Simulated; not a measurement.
# O8Cd2Mo2, a composed functional: a self-consistent calculation at fixed positions

Program: an electronic-structure code (development build), plane waves with its own PAW datasets. The cell matches entry 1542180 of the Crystallography Open Database, at 1.049 times its volume per atom.

## Input

Lengths are in Å, energies in eV and positions fractional. Keys for the starting density, mixing and convergence are left out.

```yaml
crystal:
  lattice:
    - [0.0, 5.253234, 0.0]
    - [5.253234, 0.0, 0.0]
    - [2.626617, 2.626617, -5.685077]
  atoms:
    - { symbol: O, position: [0.235, 0.345, 0.81] }
    - { symbol: O, position: [0.095, 0.205, 0.31] }
    - { symbol: O, position: [0.955, 0.845, 0.81] }
    - { symbol: O, position: [0.595, 0.485, 0.31] }
    - { symbol: O, position: [0.515, 0.905, 0.69] }
    - { symbol: O, position: [0.655, 0.045, 0.19] }
    - { symbol: O, position: [0.795, 0.405, 0.69] }
    - { symbol: O, position: [0.155, 0.765, 0.19] }
    - { symbol: Cd, position: [0.5, 0.5, 0.0] }
    - { symbol: Cd, position: [0.25, 0.75, 0.5] }
    - { symbol: Mo, position: [0.0, 0.0, 0.0] }
    - { symbol: Mo, position: [0.75, 0.25, 0.5] }
kpoints:
  mp_grid: { grid: [4, 4, 3], shift: [0.5, 0.5, 0.0] }
magnetization:
  spin_polarized: false
scf:
  occupations: { method: fermi_dirac }
  lower_state_search: "off"
hamiltonian:
  pseudopotentials: { kind: paw }
  xc: { exchange: { rpw86: 0.58, b88: 0.42 }, correlation: lda }
basis:
  ecutwfc: 420
```

## Result

- Free energy: -31389.4175 eV per cell, -2615.7848 eV per atom (its zero depends on the PAW datasets)
- Energy extrapolated to zero smearing: -31389.4175 eV per cell
- Valence electrons: 116
- k-points at the start of the run: 24
- Spin: not polarised

Electrons near each atom are the smooth valence density's integral over a sphere (radii in Å: O 0.95, Cd 1.40, Mo 1.40). The spheres may overlap, only waves up to 11 Å⁻¹ are summed, and the values aren't ionic charges.

| Atom | Electrons |
|---|---|
| O 1 | 5.70 |
| O 2 | 5.70 |
| O 3 | 5.70 |
| O 4 | 5.70 |
| O 5 | 5.70 |
| O 6 | 5.70 |
| O 7 | 5.70 |
| O 8 | 5.70 |
| Cd 9 | 18.51 |
| Cd 10 | 18.51 |
| Mo 11 | 13.50 |
| Mo 12 | 13.50 |

Long-wave Fourier components of the smooth valence density, as its integral over the cell times exp(-iG·r), in electrons:

| h k l | d, Å | Re | Im |
|---|---|---|---|
| 0 1 0 | 4.769 | -4.38 | 4.38 |
| 0 1 1 | 4.769 | -4.38 | -4.38 |
| 1 0 0 | 4.769 | -4.38 | -4.38 |
| 1 0 1 | 4.769 | -4.38 | 4.38 |
| 1 1 0 | 3.110 | 42.9 | 0.00 |
| 1 1 2 | 3.110 | 42.9 | 0.00 |
| 1 -1 1 | 3.110 | 42.9 | 0.00 |
| 1 -1 -1 | 3.110 | 42.9 | 0.00 |
| 0 1 2 | 3.074 | -1.57 | 1.57 |
| 0 1 -1 | 3.074 | -1.57 | -1.57 |
| 1 0 2 | 3.074 | -1.57 | -1.57 |
| 1 0 -1 | 3.074 | -1.57 | 1.57 |
| 0 0 2 | 2.842 | 14.9 | 0.00 |
| 0 2 1 | 2.627 | 18.2 | 0.00 |

This state isn't known to be the ground state.
